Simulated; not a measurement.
# Cs2Rh6Mn2, PBE: a self-consistent calculation at fixed positions

Program: an electronic-structure code (development build), plane waves with its own PAW datasets. The cell is a known structure type with other elements put in, then strained and with its atoms displaced. It was generated, and needn't be a real material.

## Input

Lengths are in Å, energies in eV and positions fractional. Keys for the starting density, mixing and convergence are left out.

```yaml
crystal:
  lattice:
    - [3.285252, 5.686792, -0.001762]
    - [-3.258909, 5.671583, -0.002786]
    - [0.000898, -0.002302, 5.705647]
  atoms:
    - { symbol: Cs, position: [0.334819, 0.332185, 0.744239] }
    - { symbol: Cs, position: [0.660242, 0.669898, 0.247009] }
    - { symbol: Rh, position: [0.162007, 0.154145, 0.254492] }
    - { symbol: Rh, position: [0.844702, 0.322145, 0.748071] }
    - { symbol: Rh, position: [0.684096, 0.160611, 0.251626] }
    - { symbol: Rh, position: [0.841402, 0.835582, 0.738214] }
    - { symbol: Rh, position: [0.166469, 0.681662, 0.252723] }
    - { symbol: Rh, position: [0.319428, 0.84016, 0.752985] }
    - { symbol: Mn, position: [0.999465, 0.001747, 0.992417] }
    - { symbol: Mn, position: [0.005071, 0.990541, 0.500463] }
kpoints:
  mp_grid: { grid: [3, 3, 3], shift: [0.0, 0.0, 0.5] }
magnetization:
  spin_polarized: false
scf:
  occupations: { method: fermi_dirac, width: 0.0775 }
  lower_state_search: "off"
hamiltonian:
  pseudopotentials: { kind: paw }
  xc: pbe
basis:
  ecutwfc: 420
```

## Result

- Free energy: -57547.0706 eV per cell, -5754.7071 eV per atom (its zero depends on the PAW datasets)
- Energy extrapolated to zero smearing: -57546.9119 eV per cell
- Valence electrons: 150
- k-points at the start of the run: 14
- Spin: not polarised

Electrons near each atom are the smooth valence density's integral over a sphere (radii in Å: Cs 1.40, Rh 1.40, Mn 1.40). The spheres may overlap, only waves up to 11 Å⁻¹ are summed, and the values aren't ionic charges.

| Atom | Electrons |
|---|---|
| Cs 1 | 6.73 |
| Cs 2 | 6.73 |
| Rh 3 | 16.16 |
| Rh 4 | 16.15 |
| Rh 5 | 16.15 |
| Rh 6 | 16.17 |
| Rh 7 | 16.19 |
| Rh 8 | 16.20 |
| Mn 9 | 15.45 |
| Mn 10 | 15.59 |

Long-wave Fourier components of the smooth valence density, as its integral over the cell times exp(-iG·r), in electrons:

| h k l | d, Å | Re | Im |
|---|---|---|---|
| 0 0 1 | 5.706 | -1.95 | 0.64 |
| 1 0 0 | 5.682 | 39.4 | -1.06 |
| 1 1 0 | 5.679 | 40.1 | -1.03 |
| 0 1 0 | 5.659 | 39.6 | 1.30 |
| 1 1 -1 | 4.027 | -11.3 | -0.27 |
| 1 0 -1 | 4.026 | 11.2 | -1.59 |
| 1 0 1 | 4.026 | -13.0 | 1.34 |
| 1 1 1 | 4.024 | 12.2 | -2.82 |
| 0 1 -1 | 4.019 | 11.5 | -0.48 |
| 0 1 1 | 4.016 | -12.4 | -1.28 |
| 2 1 0 | 3.284 | 6.17 | -1.50 |
| 1 -1 0 | 3.272 | 6.07 | -0.96 |
| 1 2 0 | 3.271 | 6.16 | 0.52 |
| 0 0 2 | 2.853 | -46.8 | 0.39 |

This state isn't known to be the ground state.
